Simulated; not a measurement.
# YAg2, a composed functional: a self-consistent calculation at fixed positions

Program: an electronic-structure code (development build), plane waves with its own PAW datasets. The cell is a known structure type with other elements put in, then strained and with its atoms displaced. It was generated, and needn't be a real material.

## Input

Lengths are in Å, energies in eV and positions fractional. Keys for the starting density, mixing and convergence are left out.

```yaml
crystal:
  lattice:
    - [2.372713, 4.125348, -0.132521]
    - [-2.438574, 4.163373, 0.033779]
    - [-0.115313, -0.03953, 3.299289]
  atoms:
    - { symbol: "Y", position: [0.987864, 0.025502, 0.008384] }
    - { symbol: Ag, position: [0.305249, 0.369918, 0.479224] }
    - { symbol: Ag, position: [0.678991, 0.690699, 0.511794] }
kpoints:
  mp_grid: { grid: [5, 4, 6], shift: [0.5, 0.5, 0.0] }
magnetization:
  spin_polarized: false
scf:
  occupations: { method: fermi_dirac, width: 0.0416 }
  lower_state_search: "off"
hamiltonian:
  pseudopotentials: { kind: paw }
  xc:
    exchange: { pbe: { weight: 1.0, kappa: 0.693, mu: 0.2605 } }
    correlation: pbe
basis:
  ecutwfc: 420
```

## Result

- Free energy: -19108.2917 eV per cell, -6369.4306 eV per atom (its zero depends on the PAW datasets)
- Energy extrapolated to zero smearing: -19108.2821 eV per cell
- Valence electrons: 49
- k-points at the start of the run: 60
- Spin: not polarised

Electrons near each atom are the smooth valence density's integral over a sphere (radii in Å: Y 1.40, Ag 1.40). The spheres may overlap, only waves up to 11 Å⁻¹ are summed, and the values aren't ionic charges.

| Atom | Electrons |
|---|---|
| Y 1 | 8.83 |
| Ag 2 | 18.14 |
| Ag 3 | 18.15 |

Long-wave Fourier components of the smooth valence density, as the integral over the cell of the density times exp(-iG·r), in electrons:

| h k l | d, Å | Re | Im |
|---|---|---|---|
| 0 1 0 | 4.186 | -8.94 | 1.95 |
| 1 1 0 | 4.143 | -10.2 | 1.86 |
| 1 0 0 | 4.124 | -4.66 | -0.04 |
| 0 0 1 | 3.293 | -21.1 | -1.06 |
| 1 0 -1 | 2.669 | 15.4 | 0.81 |
| 0 1 1 | 2.651 | 14.3 | -2.58 |
| 1 1 -1 | 2.609 | 15.2 | -1.98 |
| 1 1 1 | 2.547 | 18.5 | -2.20 |
| 0 1 -1 | 2.529 | 17.3 | -3.37 |
| 1 0 1 | 2.487 | 10.3 | 0.57 |
| 1 2 0 | 2.412 | 23.5 | -7.71 |
| 1 -1 0 | 2.401 | 23.6 | 5.77 |
| 2 1 0 | 2.377 | 23.8 | -1.85 |
| 0 2 0 | 2.093 | -4.10 | 1.85 |

This state isn't known to be the ground state.
